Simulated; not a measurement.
# F6Rb2KCr, r2SCAN: a self-consistent calculation at fixed positions

Program: an electronic-structure code (development build), plane waves with its own PAW datasets. The cell matches entry 1532268 of the Crystallography Open Database, at 1.050 times its volume per atom.

## Input

Lengths are in Å, energies in eV and positions fractional. Keys for the starting density, mixing and convergence are left out.

```yaml
crystal:
  lattice:
    - [0.0, 4.480775, 4.480775]
    - [4.480775, 0.0, 4.480775]
    - [4.480775, 4.480775, 0.0]
  atoms:
    - { symbol: F, position: [0.78, 0.22, 0.22] }
    - { symbol: F, position: [0.22, 0.78, 0.22] }
    - { symbol: F, position: [0.22, 0.78, 0.78] }
    - { symbol: F, position: [0.78, 0.22, 0.78] }
    - { symbol: F, position: [0.22, 0.22, 0.78] }
    - { symbol: F, position: [0.78, 0.78, 0.22] }
    - { symbol: Rb, position: [0.25, 0.25, 0.25] }
    - { symbol: Rb, position: [0.75, 0.75, 0.75] }
    - { symbol: K, position: [0.5, 0.5, 0.5] }
    - { symbol: Cr, position: [0.0, 0.0, 0.0] }
kpoints:
  mp_grid: { grid: [4, 4, 4], shift: [0.0, 0.0, 0.0] }
magnetization:
  spin_polarized: false
scf:
  occupations: { method: fermi_dirac }
  lower_state_search: "off"
hamiltonian:
  pseudopotentials: { kind: paw }
  xc: r2scan
basis:
  ecutwfc: 500
```

## Result

- Free energy: -16350.5909 eV per cell, -1635.0591 eV per atom (its zero depends on the PAW datasets)
- Energy extrapolated to zero smearing: -16350.3845 eV per cell
- Valence electrons: 83
- k-points at the start of the run: 8
- Spin: not polarised

Electrons near each atom are the smooth valence density's integral over a sphere (radii in Å: F 0.96, Rb 1.40, K 1.40, Cr 1.40). The spheres may overlap, only waves up to 11 Å⁻¹ are summed, and the values aren't ionic charges.

| Atom | Electrons |
|---|---|
| F 1 | 6.72 |
| F 2 | 6.72 |
| F 3 | 6.72 |
| F 4 | 6.72 |
| F 5 | 6.72 |
| F 6 | 6.72 |
| Rb 7 | 7.44 |
| Rb 8 | 7.44 |
| K 9 | 7.93 |
| Cr 10 | 13.78 |

Long-wave Fourier components of the smooth valence density, as its integral over the cell times exp(-iG·r), in electrons:

| h k l | d, Å | Re | Im |
|---|---|---|---|
| 0 0 1 | 5.174 | 12.0 | 0.00 |
| 0 1 0 | 5.174 | 12.0 | 0.00 |
| 1 0 0 | 5.174 | 12.0 | 0.00 |
| 1 1 1 | 5.174 | 12.0 | 0.00 |
| 0 1 1 | 4.481 | 19.4 | 0.00 |
| 1 0 1 | 4.481 | 19.4 | 0.00 |
| 1 1 0 | 4.481 | 19.4 | 0.00 |
| 0 1 -1 | 3.168 | 13.9 | 0.00 |
| 1 0 -1 | 3.168 | 13.9 | 0.00 |
| 1 1 2 | 3.168 | 13.9 | 0.00 |
| 1 2 1 | 3.168 | 13.9 | 0.00 |
| 1 -1 0 | 3.168 | 13.9 | 0.00 |
| 2 1 1 | 3.168 | 13.9 | 0.00 |
| 1 1 -1 | 2.702 | 2.31 | 0.00 |

This state isn't known to be the ground state.
